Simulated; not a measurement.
# Sn4Pd4Gd4, PBE: a self-consistent calculation at fixed positions

Program: an electronic-structure code (development build), plane waves with its own PAW datasets. The cell is a crystal's, with a point defect. It was generated, and needn't be a real material.

## Input

Lengths are in Å, energies in eV and positions fractional. Keys for the starting density, mixing and convergence are left out.

```yaml
crystal:
  lattice:
    - [7.303746, -0.038447, -0.101407]
    - [-0.024423, 4.544697, -0.037225]
    - [-0.110788, -0.06402, 7.834917]
  atoms:
    - { symbol: Sn, position: [0.324457, 0.26901, 0.416799] }
    - { symbol: Sn, position: [0.175031, 0.756159, 0.958829] }
    - { symbol: Sn, position: [0.767409, 0.206932, 0.062091] }
    - { symbol: Pd, position: [0.699044, 0.741294, 0.602059] }
    - { symbol: Pd, position: [0.255131, 0.255374, 0.066707] }
    - { symbol: Sn, position: [0.325259, 0.754778, 0.615886] }
    - { symbol: Pd, position: [0.70649, 0.258539, 0.402745] }
    - { symbol: Pd, position: [0.805899, 0.740562, 0.877395] }
    - { symbol: Gd, position: [0.998386, 0.271179, 0.708522] }
    - { symbol: Gd, position: [0.483766, 0.683943, 0.213712] }
    - { symbol: Gd, position: [0.488587, 0.230432, 0.800556] }
    - { symbol: Gd, position: [0.986481, 0.804506, 0.30021] }
kpoints:
  mp_grid: { grid: [3, 4, 3], shift: [0.5, 0.5, 0.0] }
magnetization:
  spin_polarized: false
scf:
  occupations: { method: fermi_dirac }
  lower_state_search: "off"
hamiltonian:
  pseudopotentials: { kind: paw }
  xc: pbe
basis:
  ecutwfc: 420
```

## Result

- Free energy: -89294.4973 eV per cell, -7441.2081 eV per atom (its zero depends on the PAW datasets)
- Energy extrapolated to zero smearing: -89292.8018 eV per cell
- Valence electrons: 200
- k-points at the start of the run: 18
- Spin: not polarised

Electrons near each atom are the smooth valence density's integral over a sphere (radii in Å: Sn 1.40, Pd 1.40, Gd 1.40). The spheres may overlap, only waves up to 11 Å⁻¹ are summed, and the values aren't ionic charges.

| Atom | Electrons |
|---|---|
| Sn 1 | 12.54 |
| Sn 2 | 12.61 |
| Sn 3 | 12.46 |
| Pd 4 | 17.51 |
| Pd 5 | 17.59 |
| Sn 6 | 12.55 |
| Pd 7 | 17.33 |
| Pd 8 | 17.60 |
| Gd 9 | 15.88 |
| Gd 10 | 16.01 |
| Gd 11 | 16.04 |
| Gd 12 | 15.85 |

Long-wave Fourier components of the smooth valence density, as its integral over the cell times exp(-iG·r), in electrons:

| h k l | d, Å | Re | Im |
|---|---|---|---|
| 0 0 1 | 7.832 | 3.29 | 5.68 |
| 1 0 0 | 7.301 | -8.84 | 8.52 |
| 1 0 -1 | 5.417 | 16.7 | -15.8 |
| 1 0 1 | 5.267 | 1.58 | -7.79 |
| 0 1 0 | 4.544 | -1.73 | -1.41 |
| 0 1 -1 | 3.959 | 4.51 | -2.72 |
| 0 0 2 | 3.916 | -2.96 | 3.07 |
| 0 1 1 | 3.902 | 0.04 | -2.10 |
| 1 -1 0 | 3.877 | 15.9 | -6.20 |
| 1 1 0 | 3.839 | -1.68 | 10.4 |
| 2 0 0 | 3.651 | -23.3 | 10.9 |
| 1 0 -2 | 3.492 | 12.5 | -11.9 |
| 1 1 -1 | 3.487 | -12.7 | 32.0 |
| 1 -1 -1 | 3.476 | 4.84 | -3.73 |

This state isn't known to be the ground state.
